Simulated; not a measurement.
# Sc3YB, r2SCAN: a self-consistent calculation at fixed positions

Program: an electronic-structure code (development build), plane waves with its own PAW datasets. The cell is a known structure type with other elements put in, at an estimated volume. It was generated, and needn't be a real material.

## Input

Lengths are in Å, energies in eV and positions fractional. Keys for the starting density, mixing and convergence are left out.

```yaml
crystal:
  lattice:
    - [4.652104, 0.0, 0.0]
    - [0.0, 4.652104, 0.0]
    - [0.0, 0.0, 4.652104]
  atoms:
    - { symbol: Sc, position: [0.0, 0.5, 0.5] }
    - { symbol: Sc, position: [0.5, 0.0, 0.5] }
    - { symbol: Sc, position: [0.5, 0.5, 0.0] }
    - { symbol: "Y", position: [0.0, 0.0, 0.0] }
    - { symbol: B, position: [0.5, 0.5, 0.5] }
kpoints:
  mp_grid: { grid: [4, 4, 4], shift: [0.5, 0.5, 0.5] }
magnetization:
  spin_polarized: false
scf:
  occupations: { method: fermi_dirac }
  lower_state_search: "off"
hamiltonian:
  pseudopotentials: { kind: paw }
  xc: r2scan
basis:
  ecutwfc: 500
```

## Result

- Free energy: -10437.9588 eV per cell, -2087.5918 eV per atom (its zero depends on the PAW datasets)
- Energy extrapolated to zero smearing: -10437.8536 eV per cell
- Valence electrons: 47
- k-points at the start of the run: 4
- Spin: not polarised

Electrons near each atom are the smooth valence density's integral over a sphere (radii in Å: Sc 1.40, Y 1.40, B 1.15). The spheres may overlap, only waves up to 11 Å⁻¹ are summed, and the values aren't ionic charges.

| Atom | Electrons |
|---|---|
| Sc 1 | 9.67 |
| Sc 2 | 9.67 |
| Sc 3 | 9.67 |
| Y 4 | 8.94 |
| B 5 | 2.92 |

Long-wave Fourier components of the smooth valence density, as its integral over the cell times exp(-iG·r), in electrons:

| h k l | d, Å | Re | Im |
|---|---|---|---|
| 0 0 1 | 4.652 | -3.08 | 0.00 |
| 0 1 0 | 4.652 | -3.08 | 0.00 |
| 1 0 0 | 4.652 | -3.08 | 0.00 |
| 0 1 1 | 3.289 | 0.67 | 0.00 |
| 0 1 -1 | 3.289 | 0.67 | 0.00 |
| 1 0 1 | 3.289 | 0.67 | 0.00 |
| 1 0 -1 | 3.289 | 0.67 | 0.00 |
| 1 1 0 | 3.289 | 0.67 | 0.00 |
| 1 -1 0 | 3.289 | 0.67 | 0.00 |
| 1 1 1 | 2.686 | 20.3 | 0.00 |
| 1 1 -1 | 2.686 | 20.3 | 0.00 |
| 1 -1 1 | 2.686 | 20.3 | 0.00 |
| 1 -1 -1 | 2.686 | 20.3 | 0.00 |
| 0 0 2 | 2.326 | 19.5 | 0.00 |

This state isn't known to be the ground state.
